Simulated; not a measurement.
# Co, PBE: a self-consistent calculation at fixed positions

Program: an electronic-structure code (development build), plane waves with its own PAW datasets. The cell is a known structure type with other elements put in, then strained and with its atoms displaced. It was generated, and needn't be a real material.

## Input

Lengths are in Å, energies in eV and positions fractional. Keys for the starting density, mixing and convergence are left out.

```yaml
crystal:
  lattice:
    - [0.064981, 1.724649, 1.725194]
    - [1.804885, 0.069135, 1.72104]
    - [1.83055, 1.74616, 0.04347]
  atoms:
    - { symbol: Co, position: [0.020151, 0.040124, 0.935085] }
kpoints:
  mp_grid: { grid: [9, 9, 9], shift: [0.5, 0.0, 0.0] }
magnetization:
  spin_polarized: false
scf:
  occupations: { method: fermi_dirac }
  lower_state_search: "off"
hamiltonian:
  pseudopotentials: { kind: paw }
  xc: pbe
basis:
  ecutwfc: 420
```

## Result

- Free energy: -5125.9561 eV per cell, -5125.9561 eV per atom (its zero depends on the PAW datasets)
- Energy extrapolated to zero smearing: -5125.9177 eV per cell
- Valence electrons: 17
- k-points at the start of the run: 365
- Spin: not polarised

Electrons near each atom are the smooth valence density's integral over a sphere (radii in Å: Co 1.39). The spheres may overlap, only waves up to 11 Å⁻¹ are summed, and the values aren't ionic charges.

| Atom | Electrons |
|---|---|
| Co 1 | 17.20 |

Long-wave Fourier components of the smooth valence density, as its integral over the cell times exp(-iG·r), in electrons:

| h k l | d, Å | Re | Im |
|---|---|---|---|
| 1 1 1 | 2.063 | 9.77 | 0.28 |
| 0 0 1 | 1.994 | 8.70 | 3.76 |
| 1 0 0 | 1.965 | 9.29 | -1.18 |
| 0 1 0 | 1.956 | 9.03 | -2.33 |
| 0 1 1 | 1.783 | 8.46 | 1.33 |
| 1 1 0 | 1.701 | 7.57 | -3.01 |
| 1 0 1 | 1.699 | 7.83 | 2.26 |
| 1 1 2 | 1.263 | 5.00 | 2.34 |
| 1 2 1 | 1.244 | 5.25 | -1.19 |
| 2 1 1 | 1.218 | 5.18 | -0.51 |
| 1 0 -1 | 1.218 | 4.47 | -2.65 |
| 1 -1 0 | 1.199 | 5.02 | 0.63 |
| 0 1 -1 | 1.186 | 3.91 | -3.04 |
| 1 2 2 | 1.091 | 4.15 | 0.78 |

This state isn't known to be the ground state.
